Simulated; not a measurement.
# S4Nb2Sn2, PBE: a self-consistent calculation at fixed positions

Program: an electronic-structure code (development build), plane waves with its own PAW datasets. The cell is strained, with displaced atoms. It was generated, and needn't be a real material.

## Input

Lengths are in Å, energies in eV and positions fractional. Keys for the starting density, mixing and convergence are left out.

```yaml
crystal:
  lattice:
    - [3.348073, -0.013974, 0.025159]
    - [-1.686138, 2.777974, -0.005431]
    - [0.13147, 0.043134, 17.407933]
  atoms:
    - { symbol: S, position: [0.000937, 0.991439, 0.163188] }
    - { symbol: S, position: [0.949518, 0.003592, 0.664624] }
    - { symbol: S, position: [0.039332, 0.064917, 0.344824] }
    - { symbol: S, position: [0.956334, 0.980831, 0.839288] }
    - { symbol: Nb, position: [0.368427, 0.665598, 0.242762], spin: 1, spin_axis: [-0.07135, 0.42724, -0.90132] }
    - { symbol: Nb, position: [0.555445, 0.23353, 0.751272], spin: 1, spin_axis: [0.12488, 0.95521, -0.26829] }
    - { symbol: Sn, position: [0.989772, 0.014734, 0.99782] }
    - { symbol: Sn, position: [0.852677, 0.921666, 0.512549] }
kpoints:
  mp_grid: { grid: [6, 6, 1], shift: [0.5, 0.0, 0.0] }
magnetization:
  noncollinear: true
  spin_orbit: false
scf:
  occupations: { method: fermi_dirac }
hamiltonian:
  pseudopotentials: { kind: paw }
  xc: pbe
basis:
  ecutwfc: 420
```

## Result

- Free energy: -24766.7974 eV per cell, -3095.8497 eV per atom (its zero depends on the PAW datasets)
- Energy extrapolated to zero smearing: -24766.7507 eV per cell
- Valence electrons: 78
- k-points at the start of the run: 18
- Spin: spinor wavefunctions, with every site's spin moment under 0.01 μB

Electrons near each atom are the smooth valence density's integral over a sphere (radii in Å: S 1.32, Nb 1.40, Sn 1.40). The spheres may overlap, only waves up to 11 Å⁻¹ are summed, and the values aren't ionic charges.

| Atom | Electrons |
|---|---|
| S 1 | 5.73 |
| S 2 | 5.63 |
| S 3 | 5.35 |
| S 4 | 5.59 |
| Nb 5 | 11.68 |
| Nb 6 | 11.75 |
| Sn 7 | 12.12 |
| Sn 8 | 12.12 |

Long-wave Fourier components of the smooth valence density, as the integral over the cell of the density times exp(-iG·r), in electrons:

| h k l | d, Å | Re | Im |
|---|---|---|---|
| 0 0 1 | 17.406 | 0.59 | 1.41 |
| 0 0 2 | 8.703 | -7.58 | -2.18 |
| 0 0 3 | 5.802 | -1.44 | 2.48 |
| 0 0 4 | 4.352 | 28.7 | -0.53 |
| 0 0 5 | 3.481 | 3.20 | 4.57 |
| 0 0 6 | 2.901 | 11.9 | -5.54 |
| 1 -1 0 | 2.876 | 19.6 | 6.26 |
| 1 0 0 | 2.855 | 11.4 | 4.96 |
| 1 -1 1 | 2.843 | 11.3 | -2.59 |
| 1 -1 -1 | 2.833 | -10.2 | -1.95 |
| 1 0 1 | 2.824 | -6.12 | -6.78 |
| 1 0 -1 | 2.810 | 11.7 | -4.27 |
| 0 1 0 | 2.771 | 20.5 | 1.44 |
| 1 -1 2 | 2.740 | 15.6 | 2.77 |

This state isn't known to be the ground state.
